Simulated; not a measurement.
# Au2Cr2S4, r2SCAN: a self-consistent calculation at fixed positions

Program: an electronic-structure code (development build), plane waves with its own PAW datasets. The cell is strained, with displaced atoms. It was generated, and needn't be a real material.

## Input

Lengths are in Å, energies in eV and positions fractional. Keys for the starting density, mixing and convergence are left out.

```yaml
crystal:
  lattice:
    - [5.199512, 3.050635, 0.09436]
    - [-1.670671, 2.942381, 0.017097]
    - [1.812538, 1.103258, 7.145937]
  atoms:
    - { symbol: Au, position: [0.16252, 0.010776, 0.514326] }
    - { symbol: Au, position: [0.668086, 0.52397, 0.488308] }
    - { symbol: Cr, position: [0.177345, 0.491203, 0.01847] }
    - { symbol: Cr, position: [0.685531, 0.993082, 0.010015] }
    - { symbol: S, position: [0.072229, 0.995586, 0.815934] }
    - { symbol: S, position: [0.552969, 0.464202, 0.832649] }
    - { symbol: S, position: [0.255171, 0.028919, 0.183063] }
    - { symbol: S, position: [0.755003, 0.518362, 0.194488] }
kpoints:
  mp_grid: { grid: [3, 5, 3], shift: [0.0, 0.5, 0.0] }
magnetization:
  spin_polarized: true
scf:
  occupations: { method: fermi_dirac, width: 0.0356 }
hamiltonian:
  pseudopotentials: { kind: paw }
  xc: r2scan
basis:
  ecutwfc: 500
```

## Result

- Free energy: -36720.3611 eV per cell, -4590.0451 eV per atom (its zero depends on the PAW datasets)
- Energy extrapolated to zero smearing: -36720.3611 eV per cell
- Valence electrons: 90
- k-points at the start of the run: 23
- Spin: collinear
- Total spin moment of the cell: about 0.0 μB

Electrons near each atom are the smooth valence density's integral over a sphere (radii in Å: Au 1.40, Cr 1.40, S 1.32). The spheres may overlap, only waves up to 11 Å⁻¹ are summed, and the values aren't ionic charges. The spin moments are the program's own, from other spheres that don't overlap.

| Atom | Electrons | Spin moment, μB |
|---|---|---|
| Au 1 | 18.01 | 0.00 |
| Au 2 | 18.02 | -0.01 |
| Cr 3 | 13.73 | -2.39 |
| Cr 4 | 13.56 | 2.50 |
| S 5 | 5.71 | -0.01 |
| S 6 | 5.54 | -0.01 |
| S 7 | 5.69 | 0.00 |
| S 8 | 5.89 | 0.00 |

Long-wave Fourier components of the smooth valence density, as its integral over the cell times exp(-iG·r), in electrons:

| h k l | d, Å | Re | Im |
|---|---|---|---|
| 0 0 1 | 7.112 | -0.41 | -2.34 |
| 1 0 0 | 5.752 | 0.85 | 0.01 |
| 1 0 1 | 5.318 | 1.93 | 0.67 |
| 1 0 -1 | 3.933 | -2.40 | -1.21 |
| 0 0 2 | 3.556 | 37.9 | -3.36 |
| 1 0 2 | 3.535 | -4.60 | -2.48 |
| 0 1 0 | 3.383 | 0.15 | 0.11 |
| 0 1 1 | 3.067 | 0.37 | 1.28 |
| 0 1 -1 | 3.044 | -0.57 | -4.17 |
| 2 0 1 | 2.996 | 1.35 | 13.8 |
| 1 1 0 | 2.930 | 4.72 | -10.7 |
| 1 -1 0 | 2.902 | 11.6 | -8.52 |
| 1 1 1 | 2.877 | -17.5 | 40.0 |
| 2 0 0 | 2.876 | -24.2 | -36.5 |

This state isn't known to be the ground state.
